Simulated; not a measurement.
# Rh5Dy, PBE: a self-consistent calculation at fixed positions

Program: an electronic-structure code (development build), plane waves with its own PAW datasets. The cell is strained, with displaced atoms. It was generated, and needn't be a real material.

## Input

Lengths are in Å, energies in eV and positions fractional. Keys for the starting density, mixing and convergence are left out.

```yaml
crystal:
  lattice:
    - [2.72066, 4.630571, 0.020958]
    - [-2.606934, 4.564911, -0.04126]
    - [0.051937, -0.009784, 4.394235]
  atoms:
    - { symbol: Rh, position: [0.332569, 0.334681, 0.00606] }
    - { symbol: Rh, position: [0.650585, 0.672026, 0.982854] }
    - { symbol: Dy, position: [0.997765, 0.997394, 0.00394] }
    - { symbol: Rh, position: [0.484257, 0.506258, 0.500701] }
    - { symbol: Rh, position: [0.505084, 0.002103, 0.507303] }
    - { symbol: Rh, position: [0.9978, 0.504731, 0.494683] }
kpoints:
  mp_grid: { grid: [4, 4, 4], shift: [0.5, 0.0, 0.0] }
magnetization:
  spin_polarized: false
scf:
  occupations: { method: fermi_dirac }
  lower_state_search: "off"
hamiltonian:
  pseudopotentials: { kind: paw }
  xc: pbe
basis:
  ecutwfc: 420
```

## Result

- Free energy: -42617.5520 eV per cell, -7102.9253 eV per atom (its zero depends on the PAW datasets)
- Energy extrapolated to zero smearing: -42617.0542 eV per cell
- Valence electrons: 105
- k-points at the start of the run: 32
- Spin: not polarised

Electrons near each atom are the smooth valence density's integral over a sphere (radii in Å: Rh 1.40, Dy 1.40). The spheres may overlap, only waves up to 11 Å⁻¹ are summed, and the values aren't ionic charges.

| Atom | Electrons |
|---|---|
| Rh 1 | 16.26 |
| Rh 2 | 16.24 |
| Dy 3 | 17.78 |
| Rh 4 | 16.30 |
| Rh 5 | 16.30 |
| Rh 6 | 16.24 |

Long-wave Fourier components of the smooth valence density, as its integral over the cell times exp(-iG·r), in electrons:

| h k l | d, Å | Re | Im |
|---|---|---|---|
| 1 0 0 | 4.658 | -12.7 | -1.31 |
| 1 1 0 | 4.597 | -10.8 | 1.74 |
| 0 1 0 | 4.559 | -11.3 | 1.31 |
| 0 0 1 | 4.393 | 2.07 | 0.78 |
| 1 0 1 | 3.225 | 10.9 | -1.69 |
| 0 1 -1 | 3.200 | 14.8 | -0.38 |
| 1 1 -1 | 3.184 | 12.4 | -0.50 |
| 1 1 1 | 3.168 | 15.2 | -1.97 |
| 1 0 -1 | 3.167 | 13.5 | 1.84 |
| 0 1 1 | 3.128 | 11.8 | -0.06 |
| 2 1 0 | 2.685 | 21.0 | -0.10 |
| 1 -1 0 | 2.663 | 20.7 | 2.45 |
| 1 2 0 | 2.628 | 20.6 | 0.65 |
| 2 0 0 | 2.329 | 27.8 | 0.88 |

This state isn't known to be the ground state.
